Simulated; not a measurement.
# Re4Si4, a composed functional: a self-consistent calculation at fixed positions

Program: an electronic-structure code (development build), plane waves with its own PAW datasets. The cell matches entry 4124670 of the Crystallography Open Database, at 1.010 times its volume per atom.

## Input

Lengths are in Å, energies in eV and positions fractional. Keys for the starting density, mixing and convergence are left out.

```yaml
crystal:
  lattice:
    - [4.790926, 0.0, 0.0]
    - [0.0, 4.790926, 0.0]
    - [0.0, 0.0, 4.790926]
  atoms:
    - { symbol: Re, position: [0.14, 0.14, 0.14] }
    - { symbol: Re, position: [0.36, 0.86, 0.64] }
    - { symbol: Re, position: [0.64, 0.36, 0.86] }
    - { symbol: Re, position: [0.86, 0.64, 0.36] }
    - { symbol: Si, position: [0.84, 0.84, 0.84] }
    - { symbol: Si, position: [0.66, 0.16, 0.34] }
    - { symbol: Si, position: [0.34, 0.66, 0.16] }
    - { symbol: Si, position: [0.16, 0.34, 0.66] }
kpoints:
  mp_grid: { grid: [4, 4, 4], shift: [0.5, 0.5, 0.5] }
magnetization:
  spin_polarized: false
scf:
  occupations: { method: fermi_dirac, width: 0.111 }
  lower_state_search: "off"
hamiltonian:
  pseudopotentials: { kind: paw }
  xc: { exchange: pbe, correlation: lyp }
basis:
  ecutwfc: 420
```

## Result

- Free energy: -45965.6681 eV per cell, -5745.7085 eV per atom (its zero depends on the PAW datasets)
- Energy extrapolated to zero smearing: -45965.5523 eV per cell
- Valence electrons: 76
- k-points at the start of the run: 4
- Spin: not polarised

Electrons near each atom are the smooth valence density's integral over a sphere (radii in Å: Re 1.40, Si 1.40). The spheres may overlap, only waves up to 11 Å⁻¹ are summed, and the values aren't ionic charges.

| Atom | Electrons |
|---|---|
| Re 1 | 13.98 |
| Re 2 | 13.98 |
| Re 3 | 13.98 |
| Re 4 | 13.98 |
| Si 5 | 4.00 |
| Si 6 | 4.00 |
| Si 7 | 4.00 |
| Si 8 | 4.00 |

Long-wave Fourier components of the smooth valence density, as its integral over the cell times exp(-iG·r), in electrons:

| h k l | d, Å | Re | Im |
|---|---|---|---|
| 0 1 1 | 3.388 | 0.00 | -15.7 |
| 0 1 -1 | 3.388 | 0.00 | -15.7 |
| 1 0 1 | 3.388 | 0.00 | -15.7 |
| 1 0 -1 | 3.388 | 0.00 | 15.7 |
| 1 1 0 | 3.388 | 0.00 | -15.7 |
| 1 -1 0 | 3.388 | 0.00 | -15.7 |
| 1 1 1 | 2.766 | 8.38 | 11.7 |
| 1 1 -1 | 2.766 | 8.38 | -11.7 |
| 1 -1 1 | 2.766 | 8.38 | -11.7 |
| 1 -1 -1 | 2.766 | 8.38 | 11.7 |
| 0 0 2 | 2.396 | -5.37 | 0.00 |
| 0 2 0 | 2.396 | -5.37 | 0.00 |
| 2 0 0 | 2.396 | -5.37 | 0.00 |
| 0 1 2 | 2.143 | 0.00 | -12.5 |

This state isn't known to be the ground state.
